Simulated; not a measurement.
# Cu2Tb2, LDA with spin-orbit coupling: a self-consistent calculation at fixed positions

Program: an electronic-structure code (development build), plane waves with its own PAW datasets. The cell is a known structure type with other elements put in, at an estimated volume. It was generated, and needn't be a real material.

## Input

Lengths are in Å, energies in eV and positions fractional. Keys for the starting density, mixing and convergence are left out.

```yaml
crystal:
  lattice:
    - [3.3199582, 0.0, 3.3199582]
    - [0.0, 3.3199582, 0.0]
    - [3.3199582, 0.0, -3.3199582]
  atoms:
    - { symbol: Cu, position: [0.0, 0.5, 0.5], spin: 1, spin_axis: [-0.68562, -0.65665, -0.31422] }
    - { symbol: Cu, position: [0.5, 0.5, 0.0], spin: 1, spin_axis: [-0.68562, -0.65665, -0.31422] }
    - { symbol: Tb, position: [0.0, 0.0, 0.0], spin: 6, spin_axis: [-0.68562, -0.65665, -0.31422] }
    - { symbol: Tb, position: [0.5, 0.0, 0.5], spin: 6, spin_axis: [-0.68562, -0.65665, -0.31422] }
kpoints:
  mp_grid: { grid: [4, 5, 4], shift: [0.5, 0.5, 0.5] }
magnetization:
  noncollinear: true
  spin_orbit: true
scf:
  occupations: { method: fermi_dirac }
hamiltonian:
  pseudopotentials: { kind: paw_fr }
  xc: lda
basis:
  ecutwfc: 420
```

## Result

- Free energy: -32601.8409 eV per cell, -8150.4602 eV per atom (its zero depends on the PAW datasets)
- Energy extrapolated to zero smearing: -32601.6150 eV per cell
- Valence electrons: 76
- k-points at the start of the run: 40
- Spin: spinor wavefunctions
- Total spin moment of the cell: about (5.3, -9.0, -5.6) μB

Electrons near each atom are the smooth valence density's integral over a sphere (radii in Å: Cu 1.40, Tb 1.40). The spheres may overlap, only waves up to 11 Å⁻¹ are summed, and the values aren't ionic charges. The spin moments are the program's own, under a smooth weight round each atom that overlaps its neighbours', so an atom can show some of a neighbour's spin and they needn't add up to the total.

| Atom | Electrons | Spin moment (x, y, z), μB |
|---|---|---|
| Cu 1 | 18.62 | 0.02, -0.03, -0.02 |
| Cu 2 | 18.62 | 0.02, -0.03, -0.02 |
| Tb 3 | 16.85 | 2.51, -4.23, -2.63 |
| Tb 4 | 16.85 | 2.51, -4.23, -2.63 |

Long-wave Fourier components of the smooth valence density, as its integral over the cell times exp(-iG·r), in electrons:

| h k l | d, Å | Re | Im |
|---|---|---|---|
| 0 1 0 | 3.320 | -5.65 | 0.00 |
| 1 0 1 | 3.320 | -5.65 | 0.00 |
| 1 0 -1 | 3.320 | -5.65 | 0.00 |
| 0 0 2 | 2.348 | 43.8 | 0.00 |
| 1 1 1 | 2.348 | 43.8 | 0.00 |
| 1 1 -1 | 2.348 | 43.8 | 0.00 |
| 1 -1 1 | 2.348 | 43.8 | 0.00 |
| 1 -1 -1 | 2.348 | 43.8 | 0.00 |
| 2 0 0 | 2.348 | 43.8 | 0.00 |
| 0 1 2 | 1.917 | -7.31 | 0.00 |
| 0 1 -2 | 1.917 | -7.27 | 0.00 |
| 2 1 0 | 1.917 | -7.30 | 0.00 |
| 2 -1 0 | 1.917 | -7.30 | 0.00 |
| 0 2 0 | 1.660 | 30.3 | 0.00 |

This state isn't known to be the ground state. An open f shell has many self-consistent states, and a run often ends in a higher one.
